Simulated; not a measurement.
# As2Ta2Na2, r2SCAN: a self-consistent calculation at fixed positions

Program: an electronic-structure code (development build), plane waves with its own PAW datasets. The cell is a known structure type with other elements put in, at an estimated volume. It was generated, and needn't be a real material.

## Input

Lengths are in Å, energies in eV and positions fractional. Keys for the starting density, mixing and convergence are left out.

```yaml
crystal:
  lattice:
    - [4.28697, 0.0, 0.0]
    - [0.0, 4.28697, 0.0]
    - [0.0, 0.0, 7.213239]
  atoms:
    - { symbol: As, position: [0.0, 0.5, 0.213] }
    - { symbol: As, position: [0.5, 0.0, 0.787] }
    - { symbol: Ta, position: [0.0, 0.0, 0.0] }
    - { symbol: Ta, position: [0.5, 0.5, 0.0] }
    - { symbol: Na, position: [0.0, 0.5, 0.64] }
    - { symbol: Na, position: [0.5, 0.0, 0.36] }
kpoints:
  mp_grid: { grid: [4, 4, 3], shift: [0.5, 0.5, 0.5] }
magnetization:
  spin_polarized: false
scf:
  occupations: { method: fermi_dirac }
  lower_state_search: "off"
hamiltonian:
  pseudopotentials: { kind: paw }
  xc: r2scan
basis:
  ecutwfc: 500
```

## Result

- Free energy: -32597.1388 eV per cell, -5432.8565 eV per atom (its zero depends on the PAW datasets)
- Energy extrapolated to zero smearing: -32597.0758 eV per cell
- Valence electrons: 74
- k-points at the start of the run: 6
- Spin: not polarised

Electrons near each atom are the smooth valence density's integral over a sphere (radii in Å: As 1.40, Ta 1.40, Na 1.40). The spheres may overlap, only waves up to 11 Å⁻¹ are summed, and the values aren't ionic charges.

| Atom | Electrons |
|---|---|
| As 1 | 14.37 |
| As 2 | 14.37 |
| Ta 3 | 11.20 |
| Ta 4 | 11.20 |
| Na 5 | 8.27 |
| Na 6 | 8.27 |

Long-wave Fourier components of the smooth valence density, as its integral over the cell times exp(-iG·r), in electrons:

| h k l | d, Å | Re | Im |
|---|---|---|---|
| 0 0 1 | 7.213 | 18.6 | 0.00 |
| 0 1 1 | 3.685 | 0.00 | 11.1 |
| 0 1 -1 | 3.685 | 0.00 | -11.1 |
| 1 0 1 | 3.685 | 0.00 | -11.1 |
| 1 0 -1 | 3.685 | 0.00 | 11.1 |
| 0 0 2 | 3.607 | -7.00 | 0.00 |
| 1 1 0 | 3.031 | -20.7 | 0.00 |
| 1 -1 0 | 3.031 | -20.7 | 0.00 |
| 1 1 1 | 2.795 | 15.8 | 0.00 |
| 1 1 -1 | 2.795 | 15.8 | 0.00 |
| 1 -1 1 | 2.795 | 15.8 | 0.00 |
| 1 -1 -1 | 2.795 | 15.8 | 0.00 |
| 0 1 2 | 2.760 | 0.00 | 21.0 |
| 0 1 -2 | 2.760 | 0.00 | -21.0 |

This state isn't known to be the ground state.
